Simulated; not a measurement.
# Te6Cr2Ge2, PBE with spin-orbit coupling: a self-consistent calculation at fixed positions

Program: an electronic-structure code (development build), plane waves with its own PAW datasets. The cell is strained, with displaced atoms. It was generated, and needn't be a real material.

## Input

Lengths are in Å, energies in eV and positions fractional. Keys for the starting density, mixing and convergence are left out.

```yaml
crystal:
  lattice:
    - [7.026737, -0.001924, -0.058049]
    - [-3.515035, 5.835934, 0.110215]
    - [-3.572021, 2.039782, 6.893365]
  atoms:
    - { symbol: Te, position: [0.915292, 0.716825, 0.743301] }
    - { symbol: Te, position: [0.277855, 0.437266, 0.749697] }
    - { symbol: Te, position: [0.548599, 0.076245, 0.753186] }
    - { symbol: Te, position: [0.088236, 0.288171, 0.249659] }
    - { symbol: Te, position: [0.72517, 0.562438, 0.248199] }
    - { symbol: Te, position: [0.461101, 0.921143, 0.259165] }
    - { symbol: Cr, position: [0.326062, 0.677031, 0.976666] }
    - { symbol: Cr, position: [0.656734, 0.318226, 0.993357] }
    - { symbol: Ge, position: [0.057819, 0.934898, 0.171391] }
    - { symbol: Ge, position: [0.939463, 0.059894, 0.819365] }
kpoints:
  mp_grid: { grid: [3, 3, 3], shift: [0.0, 0.0, 0.5] }
magnetization:
  noncollinear: true
  spin_orbit: true
scf:
  occupations: { method: fermi_dirac }
hamiltonian:
  pseudopotentials: { kind: paw_fr }
  xc: pbe
basis:
  ecutwfc: 420
```

## Result

- Free energy: -57240.4861 eV per cell, -5724.0486 eV per atom (its zero depends on the PAW datasets)
- Energy extrapolated to zero smearing: -57240.2378 eV per cell
- Valence electrons: 152
- k-points at the start of the run: 14
- Spin: spinor wavefunctions, with every site's spin moment under 0.01 μB

Electrons near each atom are the smooth valence density's integral over a sphere (radii in Å: Te 1.40, Cr 1.40, Ge 1.40). The spheres may overlap, only waves up to 11 Å⁻¹ are summed, and the values aren't ionic charges.

| Atom | Electrons |
|---|---|
| Te 1 | 14.13 |
| Te 2 | 14.16 |
| Te 3 | 14.16 |
| Te 4 | 14.08 |
| Te 5 | 14.13 |
| Te 6 | 14.08 |
| Cr 7 | 13.13 |
| Cr 8 | 13.11 |
| Ge 9 | 13.11 |
| Ge 10 | 13.13 |

Long-wave Fourier components of the smooth valence density, as the integral over the cell of the density times exp(-iG·r), in electrons:

| h k l | d, Å | Re | Im |
|---|---|---|---|
| 0 0 1 | 6.835 | 35.9 | 2.73 |
| 1 -1 -1 | 5.821 | 2.49 | -0.09 |
| 1 0 0 | 5.774 | 3.21 | 0.10 |
| 0 1 0 | 5.570 | 5.10 | 0.47 |
| 1 0 -1 | 5.190 | -0.53 | 0.22 |
| 0 1 1 | 5.131 | 3.18 | -0.86 |
| 1 -1 0 | 5.127 | 0.51 | 0.21 |
| 1 -1 -2 | 3.959 | -3.11 | 2.77 |
| 1 0 1 | 3.902 | -3.22 | -1.21 |
| 0 1 -1 | 3.799 | -4.03 | -0.66 |
| 2 -1 -1 | 3.513 | 11.6 | 0.20 |
| 0 0 2 | 3.417 | -54.6 | 3.50 |
| 1 -2 -1 | 3.403 | 13.9 | -2.17 |
| 1 1 0 | 3.402 | 6.57 | 2.67 |

A later search on this cell and these settings reached a state 247 meV per atom lower, so the state above isn't the ground state.
